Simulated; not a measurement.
# F8Er2Cl2W, r2SCAN: a self-consistent calculation at fixed positions

Program: an electronic-structure code (development build), plane waves with its own PAW datasets. The cell is a crystal's, with a point defect. It was generated, and needn't be a real material.

## Input

Lengths are in Å, energies in eV and positions fractional. Keys for the starting density, mixing and convergence are left out.

```yaml
crystal:
  lattice:
    - [3.829347, 3.468527, 0.06034]
    - [3.802615, -3.439506, 0.005509]
    - [-0.065505, -0.059218, -7.54171]
  atoms:
    - { symbol: F, position: [0.300443, 0.714779, 0.913923] }
    - { symbol: F, position: [0.701517, 0.306453, 0.411813] }
    - { symbol: F, position: [0.705208, 0.29601, 0.074411] }
    - { symbol: F, position: [0.303421, 0.705694, 0.58941] }
    - { symbol: Er, position: [0.674429, 0.341048, 0.752009] }
    - { symbol: Er, position: [0.342994, 0.654135, 0.252503] }
    - { symbol: F, position: [0.208329, 0.122459, 0.752199] }
    - { symbol: F, position: [0.795519, 0.873064, 0.252919] }
    - { symbol: F, position: [0.117148, 0.208633, 0.256901] }
    - { symbol: F, position: [0.865127, 0.798042, 0.750797] }
    - { symbol: Cl, position: [0.176779, 0.837336, 0.754686] }
    - { symbol: Cl, position: [0.834279, 0.171044, 0.249491] }
    - { symbol: W, position: [0.148716, 0.168788, 0.023156] }
kpoints:
  mp_grid: { grid: [4, 4, 3], shift: [0.5, 0.0, 0.0] }
magnetization:
  spin_polarized: false
scf:
  occupations: { method: fermi_dirac, width: 0.0432 }
  lower_state_search: standard
hamiltonian:
  pseudopotentials: { kind: paw }
  xc: r2scan
basis:
  ecutwfc: 500
```

## Result

- Free energy: -43191.1944 eV per cell, -3322.3996 eV per atom (its zero depends on the PAW datasets)
- Energy extrapolated to zero smearing: -43191.0611 eV per cell
- Valence electrons: 128
- k-points at the start of the run: 24
- Spin: not polarised

Electrons near each atom are the smooth valence density's integral over a sphere (radii in Å: F 0.96, Er 1.40, Cl 1.28, W 1.40). The spheres may overlap, only waves up to 11 Å⁻¹ are summed, and the values aren't ionic charges.

| Atom | Electrons |
|---|---|
| F 1 | 7.02 |
| F 2 | 6.96 |
| F 3 | 6.96 |
| F 4 | 6.95 |
| Er 5 | 19.97 |
| Er 6 | 19.99 |
| F 7 | 7.06 |
| F 8 | 6.92 |
| F 9 | 7.21 |
| F 10 | 6.87 |
| Cl 11 | 10.15 |
| Cl 12 | 9.97 |
| W 13 | 13.12 |

Long-wave Fourier components of the smooth valence density, as its integral over the cell times exp(-iG·r), in electrons:

| h k l | d, Å | Re | Im |
|---|---|---|---|
| 0 0 1 | 7.540 | 12.8 | -1.38 |
| 1 0 0 | 5.140 | -2.41 | -7.27 |
| 0 1 0 | 5.102 | -4.48 | -9.61 |
| 1 0 -1 | 4.294 | 14.2 | -7.22 |
| 0 1 1 | 4.226 | 9.92 | -8.53 |
| 0 1 -1 | 4.225 | 0.94 | -9.60 |
| 1 0 1 | 4.202 | -2.01 | -7.72 |
| 1 1 0 | 3.816 | 50.0 | -11.5 |
| 0 0 2 | 3.770 | -44.7 | -0.31 |
| 1 -1 0 | 3.454 | -8.39 | 2.23 |
| 1 1 -1 | 3.428 | -4.22 | -7.97 |
| 1 1 1 | 3.381 | -1.81 | -7.03 |
| 1 -1 -1 | 3.159 | -30.7 | 3.46 |
| 1 -1 1 | 3.121 | 43.8 | -2.96 |

This state isn't known to be the ground state.
